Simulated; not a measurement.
# SeSb, a composed functional: a self-consistent calculation at fixed positions

Program: an electronic-structure code (development build), plane waves with its own PAW datasets. The cell is a known structure type with other elements put in, at an estimated volume. It was generated, and needn't be a real material.

## Input

Lengths are in Å, energies in eV and positions fractional. Keys for the starting density, mixing and convergence are left out.

```yaml
crystal:
  lattice:
    - [0.0, 2.849335, 2.849335]
    - [2.849335, 0.0, 2.849335]
    - [2.849335, 2.849335, 0.0]
  atoms:
    - { symbol: Se, position: [0.5, 0.5, 0.5] }
    - { symbol: Sb, position: [0.0, 0.0, 0.0] }
kpoints:
  mp_grid: { grid: [6, 6, 6], shift: [0.0, 0.0, 0.0] }
magnetization:
  spin_polarized: false
scf:
  occupations: { method: fermi_dirac, width: 0.0267 }
  lower_state_search: "off"
hamiltonian:
  pseudopotentials: { kind: paw }
  xc: { exchange: r2scan, correlation: pbesol }
basis:
  ecutwfc: 500
```

## Result

- Free energy: -11991.9721 eV per cell, -5995.9861 eV per atom (its zero depends on the PAW datasets)
- Energy extrapolated to zero smearing: -11991.9676 eV per cell
- Valence electrons: 31
- k-points at the start of the run: 16
- Spin: not polarised

Electrons near each atom are the smooth valence density's integral over a sphere (radii in Å: Se 1.40, Sb 1.40). The spheres may overlap, only waves up to 11 Å⁻¹ are summed, and the values aren't ionic charges.

| Atom | Electrons |
|---|---|
| Se 1 | 15.07 |
| Sb 2 | 12.97 |

Long-wave Fourier components of the smooth valence density, as its integral over the cell times exp(-iG·r), in electrons:

| h k l | d, Å | Re | Im |
|---|---|---|---|
| 0 0 1 | 3.290 | -2.00 | 0.00 |
| 0 1 0 | 3.290 | -2.00 | 0.00 |
| 1 0 0 | 3.290 | -2.00 | 0.00 |
| 1 1 1 | 3.290 | -2.00 | 0.00 |
| 0 1 1 | 2.849 | 19.0 | 0.00 |
| 1 0 1 | 2.849 | 19.0 | 0.00 |
| 1 1 0 | 2.849 | 19.0 | 0.00 |
| 0 1 -1 | 2.015 | 13.7 | 0.00 |
| 1 0 -1 | 2.015 | 13.7 | 0.00 |
| 1 1 2 | 2.015 | 13.7 | 0.00 |
| 1 2 1 | 2.015 | 13.7 | 0.00 |
| 1 -1 0 | 2.015 | 13.7 | 0.00 |
| 2 1 1 | 2.015 | 13.7 | 0.00 |
| 0 1 2 | 1.718 | -1.76 | 0.00 |

This state isn't known to be the ground state.
